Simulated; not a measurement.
# Sb4Co2, r2SCAN: a self-consistent calculation at fixed positions

Program: an electronic-structure code (development build), plane waves with its own PAW datasets. The cell is a known structure type with other elements put in, then strained and with its atoms displaced. It was generated, and needn't be a real material.

## Input

Lengths are in Å, energies in eV and positions fractional. Keys for the starting density, mixing and convergence are left out.

```yaml
crystal:
  lattice:
    - [-3.198469, 3.160657, 2.857854]
    - [3.16037, -3.201892, 2.861373]
    - [3.170257, 3.17368, -2.90413]
  atoms:
    - { symbol: Sb, position: [0.669848, 0.14853, 0.822311] }
    - { symbol: Sb, position: [0.145415, 0.313589, 0.49676] }
    - { symbol: Sb, position: [0.330309, 0.828028, 0.140868] }
    - { symbol: Sb, position: [0.823381, 0.661645, 0.491227] }
    - { symbol: Co, position: [0.230442, 0.248061, 0.002044] }
    - { symbol: Co, position: [0.740016, 0.756508, 0.99746] }
kpoints:
  mp_grid: { grid: [4, 4, 4], shift: [0.0, 0.0, 0.0] }
magnetization:
  spin_polarized: false
scf:
  occupations: { method: tetrahedron }
  lower_state_search: "off"
hamiltonian:
  pseudopotentials: { kind: paw }
  xc: r2scan
basis:
  ecutwfc: 500
```

## Result

- Free energy: -36257.6917 eV per cell, -6042.9486 eV per atom (its zero depends on the PAW datasets)
- Valence electrons: 94
- k-points at the start of the run: 36
- Spin: not polarised

Electrons near each atom are the smooth valence density's integral over a sphere (radii in Å: Sb 1.40, Co 1.39). The spheres may overlap, only waves up to 11 Å⁻¹ are summed, and the values aren't ionic charges.

| Atom | Electrons |
|---|---|
| Sb 1 | 13.14 |
| Sb 2 | 13.12 |
| Sb 3 | 13.12 |
| Sb 4 | 13.10 |
| Co 5 | 16.71 |
| Co 6 | 16.72 |

Long-wave Fourier components of the smooth valence density, as the integral over the cell of the density times exp(-iG·r), in electrons:

| h k l | d, Å | Re | Im |
|---|---|---|---|
| 1 -1 0 | 4.498 | 18.2 | 5.11 |
| 0 0 1 | 4.457 | 18.9 | 0.60 |
| 0 1 -1 | 4.276 | 1.66 | 0.78 |
| 1 0 -1 | 4.272 | -0.28 | -1.84 |
| 0 1 0 | 4.215 | 2.44 | 0.06 |
| 1 0 0 | 4.214 | 1.86 | 1.24 |
| 1 -1 1 | 3.167 | 5.34 | 1.84 |
| 1 -1 -1 | 3.165 | 7.88 | 4.65 |
| 1 1 -1 | 2.859 | 9.11 | -0.29 |
| 1 -2 1 | 2.553 | 21.8 | -0.37 |
| 2 -1 -1 | 2.550 | -22.1 | 0.51 |
| 0 1 -2 | 2.550 | -20.3 | 2.35 |
| 1 0 -2 | 2.549 | 24.8 | -3.17 |
| 1 -2 0 | 2.539 | -23.4 | 2.24 |

This state isn't known to be the ground state. Spin polarisation was switched off, and a magnetic state may lie much lower.
